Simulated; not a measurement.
# La3Mg3Tl3, PBE: a self-consistent calculation at fixed positions

Program: an electronic-structure code (development build), plane waves with its own PAW datasets. The cell is strained, with displaced atoms. It was generated, and needn't be a real material.

## Input

Lengths are in Å, energies in eV and positions fractional. Keys for the starting density, mixing and convergence are left out.

```yaml
crystal:
  lattice:
    - [7.757954, 0.001659, -0.006619]
    - [-3.87754, 6.744952, 0.022439]
    - [-0.004048, 0.013509, 4.765827]
  atoms:
    - { symbol: La, position: [0.449812, 0.010079, 0.92663] }
    - { symbol: La, position: [0.565173, 0.576843, 0.024975] }
    - { symbol: La, position: [0.026711, 0.442419, 0.008263] }
    - { symbol: Mg, position: [0.743929, 0.0194, 0.4812] }
    - { symbol: Mg, position: [0.266069, 0.292526, 0.469222] }
    - { symbol: Mg, position: [0.969921, 0.733858, 0.516254] }
    - { symbol: Tl, position: [0.986626, 0.006901, 0.007717] }
    - { symbol: Tl, position: [0.617295, 0.313861, 0.519874] }
    - { symbol: Tl, position: [0.351863, 0.688876, 0.501336] }
kpoints:
  mp_grid: { grid: [3, 3, 4], shift: [0.0, 0.5, 0.5] }
magnetization:
  spin_polarized: false
scf:
  occupations: { method: fermi_dirac, width: 0.0782 }
  lower_state_search: "off"
hamiltonian:
  pseudopotentials: { kind: paw }
  xc: pbe
basis:
  ecutwfc: 420
```

## Result

- Free energy: -58855.9722 eV per cell, -6539.5525 eV per atom (its zero depends on the PAW datasets)
- Energy extrapolated to zero smearing: -58855.9453 eV per cell
- Valence electrons: 102
- k-points at the start of the run: 18
- Spin: not polarised

Electrons near each atom are the smooth valence density's integral over a sphere (radii in Å: La 1.40, Mg 1.40, Tl 1.40). The spheres may overlap, only waves up to 11 Å⁻¹ are summed, and the values aren't ionic charges.

| Atom | Electrons |
|---|---|
| La 1 | 8.29 |
| La 2 | 8.24 |
| La 3 | 8.19 |
| Mg 4 | 8.97 |
| Mg 5 | 9.02 |
| Mg 6 | 8.85 |
| Tl 7 | 11.39 |
| Tl 8 | 11.58 |
| Tl 9 | 11.56 |

Long-wave Fourier components of the smooth valence density, as its integral over the cell times exp(-iG·r), in electrons:

| h k l | d, Å | Re | Im |
|---|---|---|---|
| 0 1 0 | 6.746 | 1.14 | -0.83 |
| 1 0 0 | 6.727 | -3.96 | 0.54 |
| 1 -1 0 | 6.724 | 2.98 | 3.68 |
| 0 0 1 | 4.766 | -14.7 | 0.77 |
| 0 1 1 | 3.903 | 4.31 | 2.60 |
| 1 -1 -1 | 3.896 | 0.89 | 7.23 |
| 1 1 0 | 3.891 | 8.81 | 13.1 |
| 1 0 1 | 3.891 | 9.09 | -2.21 |
| 1 -2 0 | 3.890 | 6.29 | 8.41 |
| 1 0 -1 | 3.886 | 9.68 | 2.23 |
| 0 1 -1 | 3.882 | 6.23 | -1.80 |
| 1 -1 1 | 3.880 | 9.18 | -3.11 |
| 2 -1 0 | 3.879 | 14.8 | -2.55 |
| 0 2 0 | 3.373 | 1.18 | -1.39 |

This state isn't known to be the ground state.
